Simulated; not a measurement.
# YAl2B2, r2SCAN +U: a self-consistent calculation at fixed positions

Program: an electronic-structure code (development build), plane waves with its own PAW datasets. The cell is a known structure type with other elements put in, at an estimated volume. It was generated, and needn't be a real material.

## Input

Lengths are in Å, energies in eV and positions fractional. Keys for the starting density, mixing and convergence are left out.

```yaml
crystal:
  lattice:
    - [1.934796, 3.35116, 0.0]
    - [-1.934796, 3.35116, 0.0]
    - [0.0, 0.0, 6.694486]
  atoms:
    - { symbol: "Y", position: [0.0, 0.0, 0.0] }
    - { symbol: Al, position: [0.3333, 0.3334, 0.63] }
    - { symbol: Al, position: [0.6667, 0.6666, 0.37] }
    - { symbol: B, position: [0.3333, 0.3334, 0.27] }
    - { symbol: B, position: [0.6667, 0.6666, 0.73] }
kpoints:
  mp_grid: { grid: [5, 5, 3], shift: [0.0, 0.0, 0.0] }
magnetization:
  spin_polarized: false
scf:
  occupations: { method: fermi_dirac }
  lower_state_search: "off"
hamiltonian:
  pseudopotentials: { kind: paw }
  xc: r2scan
  hubbard:
    projectors: all-electron-ortho-atomic
    sites: [{ species: "Y", l: d, u_eff: 7.91 }]
basis:
  ecutwfc: 500
```

## Result

- Free energy: -5249.7409 eV per cell, -1049.9482 eV per atom (its zero depends on the PAW datasets)
- Energy extrapolated to zero smearing: -5249.7074 eV per cell
- Valence electrons: 23
- k-points at the start of the run: 24
- Spin: not polarised

Electrons near each atom are the smooth valence density's integral over a sphere (radii in Å: Y 1.40, Al 1.40, B 1.15). The spheres may overlap, only waves up to 11 Å⁻¹ are summed, and the values aren't ionic charges.

| Atom | Electrons |
|---|---|
| Y 1 | 8.53 |
| Al 2 | 2.19 |
| Al 3 | 2.19 |
| B 4 | 2.70 |
| B 5 | 2.70 |

Eigenvalues of the Hubbard occupation matrices (for one spin):

- Y 1 4d: 0.06 0.07 0.07 0.20 0.20

Long-wave Fourier components of the smooth valence density, as its integral over the cell times exp(-iG·r), in electrons:

| h k l | d, Å | Re | Im |
|---|---|---|---|
| 0 0 1 | 6.694 | 5.33 | 0.00 |
| 0 1 0 | 3.351 | 3.23 | 0.00 |
| 1 0 0 | 3.351 | 3.24 | 0.00 |
| 1 1 0 | 3.351 | 3.24 | 0.00 |
| 0 0 2 | 3.347 | 2.18 | 0.00 |
| 0 1 1 | 2.997 | 3.70 | 0.00 |
| 0 1 -1 | 2.997 | 7.54 | 0.00 |
| 1 0 1 | 2.997 | 3.70 | 0.00 |
| 1 0 -1 | 2.997 | 7.54 | 0.00 |
| 1 1 1 | 2.997 | 7.54 | 0.00 |
| 1 1 -1 | 2.997 | 3.70 | 0.00 |
| 0 1 2 | 2.368 | 4.86 | 0.00 |
| 0 1 -2 | 2.368 | 4.42 | 0.00 |
| 1 0 2 | 2.368 | 4.86 | 0.00 |

This state isn't known to be the ground state.
